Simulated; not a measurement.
# LuRu2Si2, r2SCAN: a self-consistent calculation at fixed positions

Program: an electronic-structure code (development build), plane waves with its own PAW datasets. The cell is strained, with displaced atoms. It was generated, and needn't be a real material.

## Input

Lengths are in Å, energies in eV and positions fractional. Keys for the starting density, mixing and convergence are left out.

```yaml
crystal:
  lattice:
    - [-0.032894, 4.038746, 0.052787]
    - [4.16443, -0.032894, -0.13255]
    - [2.216752, 1.942798, -4.718163]
  atoms:
    - { symbol: Lu, position: [0.00347, 0.988297, 0.994618] }
    - { symbol: Ru, position: [0.739245, 0.252603, 0.499335] }
    - { symbol: Ru, position: [0.258501, 0.742403, 0.498834] }
    - { symbol: Si, position: [0.289738, 0.27297, 0.446008] }
    - { symbol: Si, position: [0.709973, 0.740034, 0.552804] }
kpoints:
  mp_grid: { grid: [5, 5, 4], shift: [0.0, 0.5, 0.5] }
magnetization:
  spin_polarized: false
scf:
  occupations: { method: fermi_dirac }
  lower_state_search: "off"
hamiltonian:
  pseudopotentials: { kind: paw }
  xc: r2scan
basis:
  ecutwfc: 500
```

## Result

- Free energy: -27798.1222 eV per cell, -5559.6244 eV per atom (its zero depends on the PAW datasets)
- Energy extrapolated to zero smearing: -27798.0630 eV per cell
- Valence electrons: 65
- k-points at the start of the run: 50
- Spin: not polarised

Electrons near each atom are the smooth valence density's integral over a sphere (radii in Å: Lu 1.40, Ru 1.40, Si 1.40). The spheres may overlap, only waves up to 11 Å⁻¹ are summed, and the values aren't ionic charges.

| Atom | Electrons |
|---|---|
| Lu 1 | 22.94 |
| Ru 2 | 16.51 |
| Ru 3 | 16.49 |
| Si 4 | 5.91 |
| Si 5 | 5.90 |

Long-wave Fourier components of the smooth valence density, as its integral over the cell times exp(-iG·r), in electrons:

| h k l | d, Å | Re | Im |
|---|---|---|---|
| 0 0 1 | 4.670 | -9.47 | 0.55 |
| 0 1 1 | 3.892 | 19.4 | 2.15 |
| 1 0 0 | 3.740 | 16.9 | -0.43 |
| 0 1 0 | 3.711 | 18.0 | 1.40 |
| 1 0 1 | 3.672 | 20.2 | 0.25 |
| 1 -1 0 | 2.918 | -0.21 | -1.35 |
| 1 1 1 | 2.875 | -0.22 | 0.80 |
| 0 1 2 | 2.572 | 15.4 | 2.13 |
| 1 -1 -1 | 2.548 | 30.6 | -2.29 |
| 1 0 -1 | 2.496 | 16.7 | -0.85 |
| 1 1 2 | 2.478 | 29.9 | 2.41 |
| 1 0 2 | 2.436 | 14.2 | 0.68 |
| 1 1 0 | 2.420 | 29.4 | 1.19 |
| 0 1 -1 | 2.419 | 15.5 | 0.56 |

This state isn't known to be the ground state.
